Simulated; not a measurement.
# NaRhRb2F6, r2SCAN: a self-consistent calculation at fixed positions

Program: an electronic-structure code (development build), plane waves with its own PAW datasets. The cell is strained, with displaced atoms. It was generated, and needn't be a real material.

## Input

Lengths are in Å, energies in eV and positions fractional. Keys for the starting density, mixing and convergence are left out.

```yaml
crystal:
  lattice:
    - [-0.017102, 4.145807, 4.237029]
    - [4.17782, 0.019803, 4.200124]
    - [4.284871, 4.215953, -0.087248]
  atoms:
    - { symbol: Na, position: [0.50153, 0.49238, 0.502072] }
    - { symbol: Rh, position: [0.013272, 0.993167, 0.997114] }
    - { symbol: Rb, position: [0.254902, 0.240514, 0.258717] }
    - { symbol: Rb, position: [0.727544, 0.767943, 0.736894] }
    - { symbol: F, position: [0.760837, 0.199796, 0.258423] }
    - { symbol: F, position: [0.256214, 0.747449, 0.225456] }
    - { symbol: F, position: [0.245858, 0.737213, 0.771461] }
    - { symbol: F, position: [0.764179, 0.241549, 0.759297] }
    - { symbol: F, position: [0.213155, 0.245875, 0.783333] }
    - { symbol: F, position: [0.789416, 0.779629, 0.22837] }
kpoints:
  mp_grid: { grid: [4, 4, 4], shift: [0.5, 0.5, 0.0] }
magnetization:
  spin_polarized: false
scf:
  occupations: { method: fermi_dirac, width: 0.0616 }
  lower_state_search: "off"
hamiltonian:
  pseudopotentials: { kind: paw }
  xc: r2scan
basis:
  ecutwfc: 500
```

## Result

- Free energy: -19327.1467 eV per cell, -1932.7147 eV per atom (its zero depends on the PAW datasets)
- Energy extrapolated to zero smearing: -19327.1467 eV per cell
- Valence electrons: 86
- k-points at the start of the run: 32
- Spin: not polarised

Electrons near each atom are the smooth valence density's integral over a sphere (radii in Å: Na 1.40, Rh 1.40, Rb 1.40, F 0.96). The spheres may overlap, only waves up to 11 Å⁻¹ are summed, and the values aren't ionic charges.

| Atom | Electrons |
|---|---|
| Na 1 | 8.49 |
| Rh 2 | 16.77 |
| Rb 3 | 7.47 |
| Rb 4 | 7.48 |
| F 5 | 6.74 |
| F 6 | 6.75 |
| F 7 | 6.73 |
| F 8 | 6.73 |
| F 9 | 6.77 |
| F 10 | 6.79 |

Long-wave Fourier components of the smooth valence density, as its integral over the cell times exp(-iG·r), in electrons:

| h k l | d, Å | Re | Im |
|---|---|---|---|
| 0 0 1 | 4.979 | 9.37 | 0.33 |
| 1 0 0 | 4.869 | 8.89 | -1.20 |
| 1 1 1 | 4.845 | 12.0 | -0.59 |
| 0 1 0 | 4.814 | 10.2 | 0.37 |
| 1 1 0 | 4.261 | 21.9 | 2.31 |
| 0 1 1 | 4.238 | 21.3 | -0.52 |
| 1 0 1 | 4.170 | 21.4 | -3.60 |
| 1 0 -1 | 3.049 | 15.6 | -3.06 |
| 1 1 2 | 3.004 | 14.7 | -1.87 |
| 0 1 -1 | 2.997 | 14.4 | 4.11 |
| 2 1 1 | 2.963 | 15.1 | 2.31 |
| 1 2 1 | 2.962 | 15.5 | 0.59 |
| 1 -1 0 | 2.941 | 14.3 | 3.17 |
| 1 1 -1 | 2.597 | -0.84 | -0.77 |

This state isn't known to be the ground state.
